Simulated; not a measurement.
# Sc4Pt6Si4, a composed functional: a self-consistent calculation at fixed positions

Program: an electronic-structure code (development build), plane waves with its own PAW datasets. The cell is a crystal's, with a point defect. It was generated, and needn't be a real material.

## Input

Lengths are in Å, energies in eV and positions fractional. Keys for the starting density, mixing and convergence are left out.

```yaml
crystal:
  lattice:
    - [6.35855, -0.017261, -0.007554]
    - [-0.0236, 8.609384, -7.0e-06]
    - [-0.004798, -3.0e-06, 4.003902]
  atoms:
    - { symbol: Sc, position: [0.426009, 0.157303, 0.001388] }
    - { symbol: Sc, position: [0.621187, 0.827794, 0.9806] }
    - { symbol: Sc, position: [0.915716, 0.323201, 0.013949] }
    - { symbol: Pt, position: [0.099719, 0.680257, 0.958152] }
    - { symbol: Sc, position: [0.208149, 0.406458, 0.542425] }
    - { symbol: Pt, position: [0.819278, 0.631179, 0.583233] }
    - { symbol: Pt, position: [0.65925, 0.089059, 0.501784] }
    - { symbol: Pt, position: [0.316227, 0.9362, 0.456612] }
    - { symbol: Pt, position: [0.991657, 0.005321, 0.072136] }
    - { symbol: Pt, position: [0.498862, 0.525409, 0.999095] }
    - { symbol: Si, position: [0.059956, 0.132929, 0.498] }
    - { symbol: Si, position: [0.932315, 0.883154, 0.474401] }
    - { symbol: Si, position: [0.600272, 0.361768, 0.434058] }
    - { symbol: Si, position: [0.419874, 0.662833, 0.530854] }
kpoints:
  mp_grid: { grid: [3, 2, 5], shift: [0.0, 0.0, 0.0] }
magnetization:
  spin_polarized: false
scf:
  occupations: { method: fermi_dirac, width: 0.0162 }
  lower_state_search: "off"
hamiltonian:
  pseudopotentials: { kind: paw }
  xc:
    exchange: { pbe: { weight: 1.0, kappa: 0.822, mu: 0.1706 } }
    correlation: lyp
basis:
  ecutwfc: 420
```

## Result

- Free energy: -85599.7040 eV per cell, -6114.2646 eV per atom (its zero depends on the PAW datasets)
- Energy extrapolated to zero smearing: -85599.7005 eV per cell
- Valence electrons: 168
- k-points at the start of the run: 16
- Spin: not polarised

Electrons near each atom are the smooth valence density's integral over a sphere (radii in Å: Sc 1.40, Pt 1.40, Si 1.40). The spheres may overlap, only waves up to 11 Å⁻¹ are summed, and the values aren't ionic charges.

| Atom | Electrons |
|---|---|
| Sc 1 | 9.87 |
| Sc 2 | 9.81 |
| Sc 3 | 9.73 |
| Pt 4 | 17.08 |
| Sc 5 | 9.91 |
| Pt 6 | 17.33 |
| Pt 7 | 17.41 |
| Pt 8 | 17.39 |
| Pt 9 | 17.88 |
| Pt 10 | 17.38 |
| Si 11 | 4.66 |
| Si 12 | 5.09 |
| Si 13 | 3.86 |
| Si 14 | 4.00 |

Long-wave Fourier components of the smooth valence density, as its integral over the cell times exp(-iG·r), in electrons:

| h k l | d, Å | Re | Im |
|---|---|---|---|
| 0 1 0 | 8.609 | 9.63 | 13.2 |
| 1 0 0 | 6.359 | 0.34 | 3.02 |
| 1 -1 0 | 5.128 | -0.33 | -7.90 |
| 1 1 0 | 5.101 | 2.54 | 6.05 |
| 0 2 0 | 4.305 | 21.9 | -19.0 |
| 0 0 1 | 4.004 | 8.51 | 2.37 |
| 0 1 -1 | 3.631 | -3.75 | 19.5 |
| 0 1 1 | 3.631 | -18.7 | -11.0 |
| 1 -2 0 | 3.574 | -26.4 | -5.82 |
| 1 2 0 | 3.556 | 7.35 | -4.47 |
| 1 0 -1 | 3.392 | 12.0 | -4.04 |
| 1 0 1 | 3.385 | 3.30 | -3.44 |
| 2 0 0 | 3.179 | 11.2 | -1.57 |
| 1 -1 -1 | 3.159 | 15.4 | 8.46 |

This state isn't known to be the ground state.
